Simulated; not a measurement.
# LuB2Co3, a composed functional: a self-consistent calculation at fixed positions

Program: an electronic-structure code (development build), plane waves with its own PAW datasets. The cell is disordered. It was generated, and needn't be a real material.

## Input

Lengths are in Å, energies in eV and positions fractional. Keys for the starting density, mixing and convergence are left out.

```yaml
crystal:
  lattice:
    - [4.33991, -0.058889, 0.279432]
    - [-0.060612, 3.998903, -0.371847]
    - [0.307122, -0.386891, 3.945597]
  atoms:
    - { symbol: Lu, position: [0.301907, 0.511655, 0.403121] }
    - { symbol: B, position: [0.484747, 0.75361, 0.925125] }
    - { symbol: B, position: [0.839366, 0.774741, 0.671662] }
    - { symbol: Co, position: [0.845789, 0.49731, 0.036714] }
    - { symbol: Co, position: [0.206821, 0.098774, 0.836557] }
    - { symbol: Co, position: [0.777696, 0.197974, 0.504955] }
kpoints:
  mp_grid: { grid: [4, 5, 5], shift: [0.5, 0.0, 0.0] }
magnetization:
  spin_polarized: false
scf:
  occupations: { method: methfessel_paxton, width: 0.022 }
  lower_state_search: "off"
hamiltonian:
  pseudopotentials: { kind: paw }
  xc: { exchange: pbe, correlation: lyp }
basis:
  ecutwfc: 420
```

## Result

- Free energy: -30409.8383 eV per cell, -5068.3064 eV per atom (its zero depends on the PAW datasets)
- Energy extrapolated to zero smearing: -30409.8381 eV per cell
- Valence electrons: 82
- k-points at the start of the run: 50
- Spin: not polarised

Electrons near each atom are the smooth valence density's integral over a sphere (radii in Å: Lu 1.40, B 1.15, Co 1.39). The spheres may overlap, only waves up to 11 Å⁻¹ are summed, and the values aren't ionic charges.

| Atom | Electrons |
|---|---|
| Lu 1 | 23.59 |
| B 2 | 3.09 |
| B 3 | 3.23 |
| Co 4 | 17.33 |
| Co 5 | 17.18 |
| Co 6 | 17.09 |

Long-wave Fourier components of the smooth valence density, as its integral over the cell times exp(-iG·r), in electrons:

| h k l | d, Å | Re | Im |
|---|---|---|---|
| 1 0 0 | 4.305 | 7.19 | -5.50 |
| 0 1 0 | 3.943 | -17.4 | -16.6 |
| 0 0 1 | 3.867 | -8.37 | 0.63 |
| 1 0 1 | 3.097 | 11.6 | 8.83 |
| 0 1 -1 | 3.062 | -2.40 | -14.5 |
| 1 -1 0 | 2.919 | -3.13 | 5.24 |
| 1 1 0 | 2.897 | 6.87 | -5.06 |
| 1 0 -1 | 2.697 | 6.86 | -0.41 |
| 1 -1 1 | 2.643 | 17.2 | -22.6 |
| 0 1 1 | 2.534 | 7.81 | 26.5 |
| 1 1 -1 | 2.369 | -37.1 | -22.7 |
| 1 1 1 | 2.271 | -8.43 | -32.1 |
| 2 0 0 | 2.152 | -32.2 | 16.5 |
| 1 -1 -1 | 2.106 | -6.48 | -32.1 |

This state isn't known to be the ground state.
